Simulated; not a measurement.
# SbCl6Rb2, PBE: a self-consistent calculation at fixed positions

Program: an electronic-structure code (development build), plane waves with its own PAW datasets. The cell is strained, with displaced atoms. It was generated, and needn't be a real material.

## Input

Lengths are in Å, energies in eV and positions fractional. Keys for the starting density, mixing and convergence are left out.

```yaml
crystal:
  lattice:
    - [0.01124, 5.225032, 5.244088]
    - [5.25857, -0.005591, 5.260918]
    - [5.257528, 5.240821, -0.00455]
  atoms:
    - { symbol: Sb, position: [0.007511, 0.021707, 0.999623] }
    - { symbol: Cl, position: [0.764114, 0.244365, 0.250055] }
    - { symbol: Cl, position: [0.242648, 0.7408, 0.253847] }
    - { symbol: Cl, position: [0.23519, 0.750585, 0.769754] }
    - { symbol: Cl, position: [0.75438, 0.238221, 0.760781] }
    - { symbol: Cl, position: [0.227904, 0.236738, 0.758791] }
    - { symbol: Cl, position: [0.76015, 0.749691, 0.240679] }
    - { symbol: Rb, position: [0.246274, 0.239454, 0.277061] }
    - { symbol: Rb, position: [0.765796, 0.767259, 0.74243] }
kpoints:
  mp_grid: { grid: [3, 3, 3], shift: [0.0, 0.5, 0.5] }
magnetization:
  spin_polarized: false
scf:
  occupations: { method: gaussian, width: 0.1545 }
  lower_state_search: "off"
hamiltonian:
  pseudopotentials: { kind: paw }
  xc: pbe
basis:
  ecutwfc: 420
```

## Result

- Free energy: -19507.9255 eV per cell, -2167.5473 eV per atom (its zero depends on the PAW datasets)
- Energy extrapolated to zero smearing: -19507.8970 eV per cell
- Valence electrons: 75
- k-points at the start of the run: 14
- Spin: not polarised

Electrons near each atom are the smooth valence density's integral over a sphere (radii in Å: Sb 1.40, Cl 1.28, Rb 1.40). The spheres may overlap, only waves up to 11 Å⁻¹ are summed, and the values aren't ionic charges.

| Atom | Electrons |
|---|---|
| Sb 1 | 12.98 |
| Cl 2 | 6.19 |
| Cl 3 | 6.17 |
| Cl 4 | 6.16 |
| Cl 5 | 6.17 |
| Cl 6 | 6.27 |
| Cl 7 | 6.15 |
| Rb 8 | 7.42 |
| Rb 9 | 7.42 |

Long-wave Fourier components of the smooth valence density, as its integral over the cell times exp(-iG·r), in electrons:

| h k l | d, Å | Re | Im |
|---|---|---|---|
| 0 1 0 | 6.068 | 14.5 | -1.48 |
| 0 0 1 | 6.067 | 12.7 | -0.01 |
| 1 1 1 | 6.060 | 13.3 | -1.85 |
| 1 0 0 | 6.043 | 16.2 | -0.48 |
| 1 1 0 | 5.255 | 10.2 | -1.25 |
| 0 1 1 | 5.252 | 10.0 | 0.74 |
| 1 0 1 | 5.236 | 10.1 | 0.95 |
| 1 2 1 | 3.719 | 10.9 | -4.65 |
| 0 1 -1 | 3.716 | 11.3 | -1.68 |
| 1 1 2 | 3.712 | 11.2 | -1.85 |
| 1 0 -1 | 3.711 | 11.6 | -0.65 |
| 1 -1 0 | 3.704 | 11.5 | 1.32 |
| 2 1 1 | 3.701 | 11.3 | -5.70 |
| 1 2 0 | 3.173 | 4.64 | -2.90 |

This state isn't known to be the ground state.
